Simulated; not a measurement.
# S3BCe, PBE: a self-consistent calculation at fixed positions

Program: an electronic-structure code (development build), plane waves with its own PAW datasets. The cell is a crystal's, with a point defect. It was generated, and needn't be a real material.

## Input

Lengths are in Å, energies in eV and positions fractional. Keys for the starting density, mixing and convergence are left out.

```yaml
crystal:
  lattice:
    - [4.155065, 0.158253, -0.07969]
    - [0.158253, 4.17169, 0.086704]
    - [-0.100953, 0.109839, 5.455141]
  atoms:
    - { symbol: S, position: [0.000316, 0.49875, 0.491307] }
    - { symbol: S, position: [0.495479, 0.002416, 0.498191] }
    - { symbol: B, position: [0.496169, 0.499679, 0.66915] }
    - { symbol: Ce, position: [0.001509, 0.003348, 0.999289] }
    - { symbol: S, position: [0.505105, 0.502449, 0.105455] }
kpoints:
  mp_grid: { grid: [4, 4, 4], shift: [0.0, 0.0, 0.5] }
magnetization:
  spin_polarized: false
scf:
  occupations: { method: fermi_dirac }
  lower_state_search: "off"
hamiltonian:
  pseudopotentials: { kind: paw }
  xc: pbe
basis:
  ecutwfc: 420
```

## Result

- Free energy: -9438.8431 eV per cell, -1887.7686 eV per atom (its zero depends on the PAW datasets)
- Energy extrapolated to zero smearing: -9438.6706 eV per cell
- Valence electrons: 33
- k-points at the start of the run: 32
- Spin: not polarised

Electrons near each atom are the smooth valence density's integral over a sphere (radii in Å: S 1.32, B 1.15, Ce 1.40). The spheres may overlap, only waves up to 11 Å⁻¹ are summed, and the values aren't ionic charges.

| Atom | Electrons |
|---|---|
| S 1 | 5.21 |
| S 2 | 5.21 |
| B 3 | 2.34 |
| Ce 4 | 9.21 |
| S 5 | 5.29 |

Long-wave Fourier components of the smooth valence density, as its integral over the cell times exp(-iG·r), in electrons:

| h k l | d, Å | Re | Im |
|---|---|---|---|
| 0 0 1 | 5.448 | 1.79 | -1.16 |
| 0 1 0 | 4.160 | 1.16 | -0.18 |
| 1 0 0 | 4.144 | 1.16 | -0.10 |
| 0 1 1 | 3.377 | 3.64 | 0.74 |
| 1 0 -1 | 3.364 | 3.51 | -0.32 |
| 0 1 -1 | 3.240 | 3.34 | -0.70 |
| 1 0 1 | 3.236 | 3.46 | 0.57 |
| 1 1 0 | 3.056 | 3.33 | -0.29 |
| 1 -1 0 | 2.829 | 2.77 | -0.02 |
| 0 0 2 | 2.724 | 8.28 | -2.78 |
| 1 1 1 | 2.668 | 8.92 | -0.42 |
| 1 1 -1 | 2.663 | 9.03 | 0.09 |
| 1 -1 -1 | 2.571 | 8.28 | 0.29 |
| 1 -1 1 | 2.454 | 7.32 | -0.15 |

This state isn't known to be the ground state.
